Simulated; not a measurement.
# VF3K, r2SCAN: a self-consistent calculation at fixed positions

Program: an electronic-structure code (development build), plane waves with its own PAW datasets. The cell is strained, with displaced atoms. It was generated, and needn't be a real material.

## Input

Lengths are in Å, energies in eV and positions fractional. Keys for the starting density, mixing and convergence are left out.

```yaml
crystal:
  lattice:
    - [4.145081, -0.005362, 0.010774]
    - [-0.005362, 4.141563, 0.009738]
    - [0.010774, 0.009738, 4.133624]
  atoms:
    - { symbol: V, position: [0.522119, 0.497245, 0.503994] }
    - { symbol: F, position: [0.512205, 0.477622, 0.00739] }
    - { symbol: F, position: [0.071213, 0.531974, 0.447116] }
    - { symbol: F, position: [0.528011, 0.990931, 0.523884] }
    - { symbol: K, position: [0.988765, 0.030028, 0.015869] }
kpoints:
  mp_grid: { grid: [4, 4, 4], shift: [0.0, 0.0, 0.5] }
magnetization:
  spin_polarized: false
scf:
  occupations: { method: fermi_dirac }
  lower_state_search: "off"
hamiltonian:
  pseudopotentials: { kind: paw }
  xc: r2scan
basis:
  ecutwfc: 500
```

## Result

- Free energy: -6892.8250 eV per cell, -1378.5650 eV per atom (its zero depends on the PAW datasets)
- Energy extrapolated to zero smearing: -6892.7058 eV per cell
- Valence electrons: 43
- k-points at the start of the run: 32
- Spin: not polarised

Electrons near each atom are the smooth valence density's integral over a sphere (radii in Å: V 1.40, F 0.96, K 1.40). The spheres may overlap, only waves up to 11 Å⁻¹ are summed, and the values aren't ionic charges.

| Atom | Electrons |
|---|---|
| V 1 | 12.44 |
| F 2 | 6.75 |
| F 3 | 6.77 |
| F 4 | 6.75 |
| K 5 | 7.84 |

Long-wave Fourier components of the smooth valence density, as its integral over the cell times exp(-iG·r), in electrons:

| h k l | d, Å | Re | Im |
|---|---|---|---|
| 1 0 0 | 4.145 | -10.3 | 0.70 |
| 0 1 0 | 4.141 | -9.78 | -0.64 |
| 0 0 1 | 4.133 | -9.46 | -1.79 |
| 1 0 1 | 2.935 | 7.42 | -1.94 |
| 1 -1 0 | 2.934 | 7.65 | 1.41 |
| 0 1 1 | 2.933 | 7.51 | -0.76 |
| 1 1 0 | 2.926 | 8.74 | 2.73 |
| 1 0 -1 | 2.919 | 9.12 | 3.78 |
| 0 1 -1 | 2.919 | 7.12 | -5.00 |
| 1 1 1 | 2.396 | 10.7 | -2.49 |
| 1 -1 1 | 2.393 | 10.7 | -0.72 |
| 1 -1 -1 | 2.392 | 10.1 | -1.52 |
| 1 1 -1 | 2.380 | 9.01 | -2.68 |
| 2 0 0 | 2.072 | 19.5 | -6.58 |

This state isn't known to be the ground state.
